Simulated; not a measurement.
# As2Se2K2, a composed functional: a self-consistent calculation at fixed positions

Program: an electronic-structure code (development build), plane waves with its own PAW datasets. The cell is a known structure type with other elements put in, then strained and with its atoms displaced. It was generated, and needn't be a real material.

## Input

Lengths are in Å, energies in eV and positions fractional. Keys for the starting density, mixing and convergence are left out.

```yaml
crystal:
  lattice:
    - [4.219497, -0.02853, -0.048742]
    - [-0.02853, 4.220611, 0.070239]
    - [-0.102491, 0.147695, 9.164403]
  atoms:
    - { symbol: As, position: [0.010556, 0.985234, 0.993748] }
    - { symbol: As, position: [0.495575, 0.506111, 0.001313] }
    - { symbol: Se, position: [0.49713, 0.999084, 0.629319] }
    - { symbol: Se, position: [0.990797, 0.487592, 0.364791] }
    - { symbol: K, position: [0.511483, 0.992605, 0.273608] }
    - { symbol: K, position: [0.992809, 0.494666, 0.726576] }
kpoints:
  mp_grid: { grid: [3, 3, 1], shift: [0, 0, 0] }
magnetization:
  spin_polarized: false
scf:
  occupations: { method: fermi_dirac }
hamiltonian:
  pseudopotentials: { kind: paw }
  xc: { exchange: pbe, correlation: pbe, exx: { coeff: 0.142 } }
total_charge: 1
basis:
  ecutwfc: 420
```

## Result

The hybrid ran on the mesh above. Its free energy and density were then corrected to a 4×4×2 mesh, by adding the change that a PBE run showed between the two meshes.

- Free energy: -23734.1750 eV per cell, -3955.6958 eV per atom (its zero depends on the PAW datasets)
- Valence electrons: 79
- k-points at the start of the run: 5
- Spin: not polarised

Electrons near each atom are the smooth valence density's integral over a sphere (radii in Å: As 1.40, Se 1.40, K 1.40). The spheres may overlap, only waves up to 11 Å⁻¹ are summed, and the values aren't ionic charges.

| Atom | Electrons |
|---|---|
| As 1 | 13.49 |
| As 2 | 13.49 |
| Se 3 | 14.59 |
| Se 4 | 14.59 |
| K 5 | 7.91 |
| K 6 | 7.91 |

Long-wave Fourier components of the smooth valence density, as its integral over the cell times exp(-iG·r), in electrons:

| h k l | d, Å | Re | Im |
|---|---|---|---|
| 0 0 1 | 9.159 | 5.30 | 0.06 |
| 0 0 2 | 4.580 | 9.11 | 0.69 |
| 0 1 0 | 4.219 | 0.00 | 0.73 |
| 1 0 0 | 4.218 | -0.03 | 0.15 |
| 0 1 1 | 3.880 | -0.76 | 8.88 |
| 1 0 -1 | 3.865 | -0.56 | 4.23 |
| 1 0 1 | 3.799 | 1.21 | -7.23 |
| 0 1 -1 | 3.785 | -0.09 | -4.70 |
| 0 1 2 | 3.154 | 1.48 | -16.6 |
| 1 0 -2 | 3.138 | -0.04 | -21.7 |
| 1 0 2 | 3.069 | -1.68 | 18.1 |
| 0 1 -2 | 3.054 | 0.02 | 19.1 |
| 0 0 3 | 3.053 | 41.9 | 1.90 |
| 1 -1 0 | 3.002 | -12.0 | -0.29 |

This state isn't known to be the ground state.
